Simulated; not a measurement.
# CH4, r2SCAN: a self-consistent calculation at fixed positions

Program: an electronic-structure code (development build), plane waves with its own PAW datasets. The system is an isolated atom, molecule or cluster in a periodic box.

## Input

Lengths are in Å, energies in eV and positions fractional. Keys for the starting density, mixing and convergence are left out.

```yaml
crystal:
  lattice:
    - [12.428441, 0.0, 0.0]
    - [0.0, 12.256191, 0.0]
    - [0.0, 0.0, 12.530098]
  atoms:
    - { symbol: C, position: [0.490865396, 0.526469346, 0.501037866] }
    - { symbol: H, position: [0.430622619, 0.525851349, 0.572871038] }
    - { symbol: H, position: [0.488572947, 0.436674633, 0.475668895] }
    - { symbol: H, position: [0.456571512, 0.563325367, 0.427128962] }
    - { symbol: H, position: [0.569377381, 0.552095935, 0.514811643] }
kpoints:
  mp_grid: { grid: [1, 1, 1], shift: [0.0, 0.0, 0.0] }
magnetization:
  spin_polarized: false
scf:
  occupations: { method: cold, width: 0.0336 }
  lower_state_search: "off"
hamiltonian:
  pseudopotentials: { kind: paw }
  xc: r2scan
basis:
  ecutwfc: 500
```

## Result

- Free energy: -316.3594 eV per cell, -63.2719 eV per atom (its zero depends on the PAW datasets)
- Energy extrapolated to zero smearing: -316.3594 eV per cell
- Valence electrons: 8
- k-points at the start of the run: 1
- Spin: not polarised

Electrons near each atom are the smooth valence density's integral over a sphere (radii in Å: C 1.06, H 0.66). The spheres may overlap, only waves up to 11 Å⁻¹ are summed, and the values aren't ionic charges.

| Atom | Electrons |
|---|---|
| C 1 | 4.49 |
| H 2 | 0.78 |
| H 3 | 0.82 |
| H 4 | 0.84 |
| H 5 | 0.94 |

Long-wave Fourier components of the smooth valence density, as its integral over the cell times exp(-iG·r), in electrons:

| h k l | d, Å | Re | Im |
|---|---|---|---|
| 0 0 1 | 12.530 | -7.57 | -0.03 |
| 1 0 0 | 12.428 | -7.56 | -0.55 |
| 0 1 0 | 12.256 | -7.49 | 1.12 |
| 1 0 1 | 8.824 | 7.18 | 0.53 |
| 1 0 -1 | 8.824 | 7.14 | 0.43 |
| 0 1 1 | 8.762 | 7.10 | -1.04 |
| 0 1 -1 | 8.762 | 7.09 | -1.04 |
| 1 1 0 | 8.727 | 7.14 | -0.51 |
| 1 -1 0 | 8.727 | 7.03 | 1.56 |
| 1 1 1 | 7.161 | -6.78 | 0.46 |
| 1 1 -1 | 7.161 | -6.73 | 0.55 |
| 1 -1 1 | 7.161 | -6.69 | -1.42 |
| 1 -1 -1 | 7.161 | -6.65 | -1.41 |
| 0 0 2 | 6.265 | 6.43 | 0.05 |

This state isn't known to be the ground state.
